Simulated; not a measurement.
# Ir3Hf, PBE with spin-orbit coupling: a self-consistent calculation at fixed positions

Program: an electronic-structure code (development build), plane waves with its own PAW datasets. The cell is strained, with displaced atoms. It was generated, and needn't be a real material.

## Input

Lengths are in Å, energies in eV and positions fractional. Keys for the starting density, mixing and convergence are left out.

```yaml
crystal:
  lattice:
    - [3.925742, -0.002455, -0.005992]
    - [-0.002455, 3.927955, -0.024475]
    - [-0.005992, -0.024475, 3.935589]
  atoms:
    - { symbol: Ir, position: [0.976556, 0.533389, 0.495083], spin: 1, spin_axis: [-0.00152, -0.00622, 0.99998] }
    - { symbol: Ir, position: [0.502775, 0.025208, 0.479276], spin: 1, spin_axis: [-0.00152, -0.00622, 0.99998] }
    - { symbol: Ir, position: [0.526089, 0.52149, 0.98769], spin: 1, spin_axis: [-0.00152, -0.00622, 0.99998] }
    - { symbol: Hf, position: [0.988399, 0.994851, 0.990871] }
kpoints:
  mp_grid: { grid: [5, 5, 5], shift: [0.5, 0.5, 0.0] }
magnetization:
  noncollinear: true
  spin_orbit: true
scf:
  occupations: { method: fermi_dirac }
hamiltonian:
  pseudopotentials: { kind: paw_fr }
  xc: pbe
basis:
  ecutwfc: 420
```

## Result

- Free energy: -51644.2213 eV per cell, -12911.0553 eV per atom (its zero depends on the PAW datasets)
- Energy extrapolated to zero smearing: -51644.1750 eV per cell
- Valence electrons: 77
- k-points at the start of the run: 125
- Spin: spinor wavefunctions, with every site's spin moment under 0.01 μB

Electrons near each atom are the smooth valence density's integral over a sphere (radii in Å: Ir 1.40, Hf 1.40). The spheres may overlap, only waves up to 11 Å⁻¹ are summed, and the values aren't ionic charges.

| Atom | Electrons |
|---|---|
| Ir 1 | 16.22 |
| Ir 2 | 16.18 |
| Ir 3 | 16.22 |
| Hf 4 | 24.44 |

Long-wave Fourier components of the smooth valence density, as its integral over the cell times exp(-iG·r), in electrons:

| h k l | d, Å | Re | Im |
|---|---|---|---|
| 0 0 1 | 3.935 | 7.99 | 0.13 |
| 0 1 0 | 3.928 | 8.16 | 2.96 |
| 1 0 0 | 3.926 | 7.92 | 5.52 |
| 0 1 -1 | 2.797 | 7.67 | 1.98 |
| 1 0 -1 | 2.784 | 7.56 | 0.05 |
| 1 -1 0 | 2.778 | 7.98 | -4.11 |
| 1 0 1 | 2.775 | 7.31 | 2.37 |
| 1 1 0 | 2.775 | 6.98 | 1.24 |
| 0 1 1 | 2.763 | 7.13 | 0.64 |
| 1 1 -1 | 2.280 | 34.1 | -4.70 |
| 1 -1 1 | 2.277 | 34.1 | 6.23 |
| 1 -1 -1 | 2.263 | 34.2 | 1.33 |
| 1 1 1 | 2.256 | 34.2 | 0.17 |
| 0 0 2 | 1.968 | 28.0 | 3.95 |

This state isn't known to be the ground state.
